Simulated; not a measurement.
# RbNbO3, r2SCAN with spin-orbit coupling: a self-consistent calculation at fixed positions

Program: an electronic-structure code (development build), plane waves with its own PAW datasets. The cell is strained, with displaced atoms. It was generated, and needn't be a real material.

## Input

Lengths are in Å, energies in eV and positions fractional. Keys for the starting density, mixing and convergence are left out.

```yaml
crystal:
  lattice:
    - [4.141662, -0.10884, 0.079433]
    - [-0.10884, 4.248656, 0.030773]
    - [0.085506, 0.033125, 4.36211]
  atoms:
    - { symbol: Rb, position: [0.004424, 0.995876, 0.003342] }
    - { symbol: Nb, position: [0.495115, 0.494628, 0.521674], spin: 1, spin_axis: [0.0196, 0.00759, 0.99978] }
    - { symbol: O, position: [0.503629, 0.49589, 0.945844] }
    - { symbol: O, position: [0.493301, 0.99993, 0.479207] }
    - { symbol: O, position: [0.002579, 0.492727, 0.470543] }
kpoints:
  mp_grid: { grid: [4, 4, 4], shift: [0.5, 0.0, 0.0] }
magnetization:
  noncollinear: true
  spin_orbit: true
scf:
  occupations: { method: fermi_dirac, width: 0.0117 }
hamiltonian:
  pseudopotentials: { kind: paw_fr }
  xc: r2scan
basis:
  ecutwfc: 500
```

## Result

- Free energy: -9543.0056 eV per cell, -1908.6011 eV per atom (its zero depends on the PAW datasets)
- Energy extrapolated to zero smearing: -9543.0056 eV per cell
- Valence electrons: 40
- k-points at the start of the run: 64
- Spin: spinor wavefunctions, with every site's spin moment under 0.01 μB

Electrons near each atom are the smooth valence density's integral over a sphere (radii in Å: Rb 1.40, Nb 1.40, O 0.95). The spheres may overlap, only waves up to 11 Å⁻¹ are summed, and the values aren't ionic charges.

| Atom | Electrons |
|---|---|
| Rb 1 | 7.51 |
| Nb 2 | 11.45 |
| O 3 | 5.71 |
| O 4 | 5.66 |
| O 5 | 5.69 |

Long-wave Fourier components of the smooth valence density, as the integral over the cell of the density times exp(-iG·r), in electrons:

| h k l | d, Å | Re | Im |
|---|---|---|---|
| 0 0 1 | 4.359 | -8.36 | 1.24 |
| 0 1 0 | 4.244 | -8.07 | -0.53 |
| 1 0 0 | 4.135 | -8.01 | -0.62 |
| 0 1 1 | 3.066 | 6.58 | -1.92 |
| 1 0 1 | 3.061 | 6.55 | -2.39 |
| 1 -1 0 | 3.042 | 6.25 | -0.37 |
| 0 1 -1 | 3.016 | 6.37 | 2.75 |
| 1 0 -1 | 2.943 | 6.31 | 3.20 |
| 1 1 0 | 2.887 | 5.80 | 0.11 |
| 1 -1 1 | 2.515 | 9.46 | 2.86 |
| 1 -1 -1 | 2.475 | 9.12 | -3.62 |
| 1 1 1 | 2.451 | 9.04 | 3.13 |
| 1 1 -1 | 2.365 | 8.83 | -3.12 |
| 0 0 2 | 2.180 | 15.5 | 3.03 |

This state isn't known to be the ground state.
